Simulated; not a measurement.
# Na6S8, PBE: a self-consistent calculation at fixed positions

Program: an electronic-structure code (development build), plane waves with its own PAW datasets. The cell is a known structure type with other elements put in, then strained and with its atoms displaced. It was generated, and needn't be a real material.

## Input

Lengths are in Å, energies in eV and positions fractional. Keys for the starting density, mixing and convergence are left out.

```yaml
crystal:
  lattice:
    - [4.893861, 2.795146, 3.682741]
    - [-4.924859, 2.789277, 3.727715]
    - [-0.020582, -5.59625, 3.714152]
  atoms:
    - { symbol: Na, position: [0.942556, 0.266346, 0.075823] }
    - { symbol: Na, position: [0.07511, 0.960138, 0.272175] }
    - { symbol: Na, position: [0.240373, 0.083802, 0.964007] }
    - { symbol: Na, position: [0.0323, 0.74948, 0.910856] }
    - { symbol: Na, position: [0.918595, 0.058463, 0.749471] }
    - { symbol: Na, position: [0.717384, 0.901477, 0.038033] }
    - { symbol: S, position: [0.28739, 0.286696, 0.294513] }
    - { symbol: S, position: [0.719188, 0.697022, 0.690871] }
    - { symbol: S, position: [0.888625, 0.601052, 0.248321] }
    - { symbol: S, position: [0.240503, 0.874344, 0.621635] }
    - { symbol: S, position: [0.625813, 0.270998, 0.885182] }
    - { symbol: S, position: [0.111791, 0.365068, 0.756015] }
    - { symbol: S, position: [0.766913, 0.109605, 0.382123] }
    - { symbol: S, position: [0.386651, 0.763463, 0.121305] }
kpoints:
  mp_grid: { grid: [3, 3, 3], shift: [0.5, 0.0, 0.5] }
magnetization:
  spin_polarized: false
scf:
  occupations: { method: fermi_dirac, width: 0.0331 }
  lower_state_search: "off"
hamiltonian:
  pseudopotentials: { kind: paw }
  xc: pbe
basis:
  ecutwfc: 420
```

## Result

- Free energy: -16126.6238 eV per cell, -1151.9017 eV per atom (its zero depends on the PAW datasets)
- Energy extrapolated to zero smearing: -16126.5828 eV per cell
- Valence electrons: 102
- k-points at the start of the run: 14
- Spin: not polarised

Electrons near each atom are the smooth valence density's integral over a sphere (radii in Å: Na 1.40, S 1.32). The spheres may overlap, only waves up to 11 Å⁻¹ are summed, and the values aren't ionic charges.

| Atom | Electrons |
|---|---|
| Na 1 | 8.72 |
| Na 2 | 8.65 |
| Na 3 | 8.62 |
| Na 4 | 8.60 |
| Na 5 | 8.68 |
| Na 6 | 8.58 |
| S 7 | 4.91 |
| S 8 | 4.91 |
| S 9 | 4.98 |
| S 10 | 5.00 |
| S 11 | 4.98 |
| S 12 | 5.04 |
| S 13 | 5.02 |
| S 14 | 5.01 |

Long-wave Fourier components of the smooth valence density, as its integral over the cell times exp(-iG·r), in electrons:

| h k l | d, Å | Re | Im |
|---|---|---|---|
| 0 1 0 | 6.761 | 25.5 | -0.80 |
| 1 0 0 | 6.714 | 28.0 | 1.64 |
| 0 0 1 | 6.705 | 26.0 | 0.33 |
| 1 -1 0 | 4.909 | 9.38 | 0.36 |
| 1 0 -1 | 4.862 | 8.30 | -0.30 |
| 0 1 -1 | 4.857 | 7.67 | -0.30 |
| 0 1 1 | 4.670 | 5.29 | -1.03 |
| 1 0 1 | 4.635 | 4.15 | 2.56 |
| 1 1 0 | 4.631 | 5.64 | -3.99 |
| 1 -1 -1 | 3.973 | -1.22 | -0.13 |
| 1 -1 1 | 3.949 | -0.77 | 1.47 |
| 1 1 -1 | 3.922 | -1.44 | -3.44 |
| 1 1 1 | 3.708 | -8.63 | -0.65 |
| 0 2 0 | 3.381 | -7.06 | 1.56 |

This state isn't known to be the ground state.
